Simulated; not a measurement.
# P2K4Be, PBE0: a self-consistent calculation at fixed positions

Program: an electronic-structure code (development build), plane waves with its own PAW datasets. The cell is strained, with displaced atoms. It was generated, and needn't be a real material.

## Input

Lengths are in Å, energies in eV and positions fractional. Keys for the starting density, mixing and convergence are left out.

```yaml
crystal:
  lattice:
    - [5.54546, 0.018461, 0.072181]
    - [-2.756742, 4.738198, -0.018987]
    - [0.097552, -3.135342, 8.16438]
  atoms:
    - { symbol: P, position: [0.08258, 0.194001, 0.232278] }
    - { symbol: P, position: [0.894615, 0.796825, 0.746009] }
    - { symbol: K, position: [0.378689, 0.752059, 0.136525] }
    - { symbol: K, position: [0.614286, 0.237382, 0.88208] }
    - { symbol: K, position: [0.186621, 0.415391, 0.619572] }
    - { symbol: K, position: [0.803762, 0.569779, 0.36548] }
    - { symbol: Be, position: [0.985838, 0.015984, 0.037912] }
kpoints:
  mp_grid: { grid: [2, 3, 1], shift: [0, 0, 0] }
magnetization:
  spin_polarized: false
scf:
  occupations: { method: fermi_dirac }
hamiltonian:
  pseudopotentials: { kind: paw }
  xc: pbe0
basis:
  ecutwfc: 420
```

## Result

The hybrid ran on the mesh above. Its free energy and density were then corrected to a 4×4×3 mesh, by adding the change that a PBE run showed between the two meshes.

- Free energy: -7761.9482 eV per cell, -1108.8497 eV per atom (its zero depends on the PAW datasets)
- Valence electrons: 48
- k-points at the start of the run: 4
- Spin: not polarised

Electrons near each atom are the smooth valence density's integral over a sphere (radii in Å: P 1.39, K 1.40, Be 1.31). The spheres may overlap, only waves up to 11 Å⁻¹ are summed, and the values aren't ionic charges.

| Atom | Electrons |
|---|---|
| P 1 | 4.82 |
| P 2 | 4.30 |
| K 3 | 7.86 |
| K 4 | 7.85 |
| K 5 | 7.86 |
| K 6 | 7.86 |
| Be 7 | 2.51 |

Long-wave Fourier components of the smooth valence density, as its integral over the cell times exp(-iG·r), in electrons:

| h k l | d, Å | Re | Im |
|---|---|---|---|
| 0 0 1 | 8.174 | 2.03 | -1.37 |
| 1 0 0 | 4.735 | 2.20 | 0.45 |
| 1 -1 0 | 4.669 | -1.01 | 0.60 |
| 0 1 -1 | 4.655 | 2.82 | -0.93 |
| 1 -1 1 | 4.477 | -4.71 | 0.04 |
| 0 1 0 | 4.438 | -7.72 | -0.66 |
| 1 0 -1 | 4.431 | -7.37 | 0.62 |
| 0 0 2 | 4.087 | -6.17 | -1.45 |
| 1 0 1 | 3.829 | -9.11 | 0.16 |
| 0 1 -2 | 3.740 | -6.44 | -1.51 |
| 1 -1 -1 | 3.732 | -6.88 | -0.53 |
| 1 -1 2 | 3.454 | 16.6 | -1.13 |
| 0 1 1 | 3.423 | 15.4 | 0.00 |
| 1 0 -2 | 3.387 | 14.9 | 1.13 |

This state isn't known to be the ground state.
